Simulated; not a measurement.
# Ba2Mo12S16, r2SCAN: a self-consistent calculation at fixed positions

Program: an electronic-structure code (development build), plane waves with its own PAW datasets. The cell is a slab in vacuum. It was generated, and needn't be a real material.

## Input

Lengths are in Å, energies in eV and positions fractional. Keys for the starting density, mixing and convergence are left out.

```yaml
crystal:
  lattice:
    - [6.707188, 0.0, 0.0]
    - [-0.176444, 6.7366, 0.0]
    - [0.0, 0.0, 29.94980353]
  atoms:
    - { symbol: Ba, position: [0.002105, 0.962084, 0.48420511] }
    - { symbol: Ba, position: [0.084389, 0.927417, 0.7161918] }
    - { symbol: Mo, position: [0.241623, 0.556268, 0.38538475] }
    - { symbol: Mo, position: [0.273294, 0.546716, 0.61723279] }
    - { symbol: Mo, position: [0.421872, 0.445015, 0.31900199] }
    - { symbol: Mo, position: [0.382121, 0.43309, 0.54196074] }
    - { symbol: Mo, position: [0.562522, 0.733579, 0.35595116] }
    - { symbol: Mo, position: [0.613667, 0.735678, 0.57664297] }
    - { symbol: Mo, position: [0.777408, 0.419124, 0.35390334] }
    - { symbol: Mo, position: [0.81397, 0.34448, 0.59117052] }
    - { symbol: Mo, position: [0.560559, 0.542452, 0.42414986] }
    - { symbol: Mo, position: [0.615244, 0.525796, 0.66798441] }
    - { symbol: Mo, position: [0.453231, 0.206475, 0.39341905] }
    - { symbol: Mo, position: [0.483345, 0.18303, 0.6205595] }
    - { symbol: S, position: [0.134529, 0.254187, 0.35013679] }
    - { symbol: S, position: [0.1342, 0.225322, 0.58001191] }
    - { symbol: S, position: [0.71728, 0.605199, 0.28380821] }
    - { symbol: S, position: [0.754681, 0.582933, 0.51065304] }
    - { symbol: S, position: [0.404876, 0.850185, 0.43066224] }
    - { symbol: S, position: [0.454236, 0.876763, 0.65464092] }
    - { symbol: S, position: [0.880456, 0.725155, 0.40215614] }
    - { symbol: S, position: [0.91382, 0.73937, 0.6266655] }
    - { symbol: S, position: [0.294097, 0.382044, 0.45393804] }
    - { symbol: S, position: [0.294683, 0.343013, 0.68276615] }
    - { symbol: S, position: [0.575678, 0.108175, 0.32170798] }
    - { symbol: S, position: [0.656702, 0.087064, 0.54478068] }
    - { symbol: S, position: [0.263521, 0.768257, 0.32904745] }
    - { symbol: S, position: [0.255133, 0.722795, 0.54108903] }
    - { symbol: S, position: [0.741984, 0.250016, 0.42648215] }
    - { symbol: S, position: [0.775395, 0.199835, 0.66094773] }
kpoints:
  mp_grid: { grid: [3, 3, 1], shift: [0.5, 0.0, 0.0] }
magnetization:
  spin_polarized: false
scf:
  occupations: { method: gaussian, width: 0.1279 }
  lower_state_search: "off"
hamiltonian:
  pseudopotentials: { kind: paw }
  xc: r2scan
efield:
  axis: 3
  dipole_correction: true
basis:
  ecutwfc: 500
```

## Result

- Free energy: -86052.1569 eV per cell, -2868.4052 eV per atom (its zero depends on the PAW datasets)
- Energy extrapolated to zero smearing: -86052.0900 eV per cell
- Valence electrons: 284
- k-points at the start of the run: 5
- Spin: not polarised

Electrons near each atom are the smooth valence density's integral over a sphere (radii in Å: Ba 1.40, Mo 1.40, S 1.32). The spheres may overlap, only waves up to 11 Å⁻¹ are summed, and the values aren't ionic charges.

| Atom | Electrons |
|---|---|
| Ba 1 | 7.36 |
| Ba 2 | 7.30 |
| Mo 3 | 13.34 |
| Mo 4 | 12.73 |
| Mo 5 | 13.10 |
| Mo 6 | 12.86 |
| Mo 7 | 13.35 |
| Mo 8 | 12.57 |
| Mo 9 | 12.78 |
| Mo 10 | 12.73 |
| Mo 11 | 13.47 |
| Mo 12 | 12.54 |
| Mo 13 | 13.09 |
| Mo 14 | 12.90 |
| S 15 | 5.50 |
| S 16 | 5.55 |
| S 17 | 5.33 |
| S 18 | 5.32 |
| S 19 | 5.50 |
| S 20 | 5.48 |
| S 21 | 5.44 |
| S 22 | 5.30 |
| S 23 | 5.70 |
| S 24 | 5.47 |
| S 25 | 5.42 |
| S 26 | 5.41 |
| S 27 | 5.76 |
| S 28 | 5.62 |
| S 29 | 5.73 |
| S 30 | 5.62 |

Long-wave Fourier components of the smooth valence density, as its integral over the cell times exp(-iG·r), in electrons:

| h k l | d, Å | Re | Im |
|---|---|---|---|
| 0 0 1 | 29.950 | -200 | -7.02 |
| 0 0 2 | 14.975 | 28.5 | 5.69 |
| 0 0 3 | 9.983 | 87.4 | 6.03 |
| 0 0 4 | 7.487 | -89.8 | -19.9 |
| 0 1 0 | 6.737 | -66.4 | -5.75 |
| 1 0 0 | 6.705 | -70.1 | 2.79 |
| 0 1 1 | 6.572 | 52.3 | 22.3 |
| 0 1 -1 | 6.572 | 42.4 | -12.1 |
| 1 0 1 | 6.543 | 49.8 | 13.1 |
| 1 0 -1 | 6.543 | 49.3 | -16.8 |
| 0 1 2 | 6.144 | -12.2 | -13.4 |
| 0 1 -2 | 6.144 | 1.63 | 11.4 |
| 1 0 2 | 6.120 | 1.81 | -11.6 |
| 1 0 -2 | 6.120 | -9.26 | 10.7 |

This state isn't known to be the ground state.
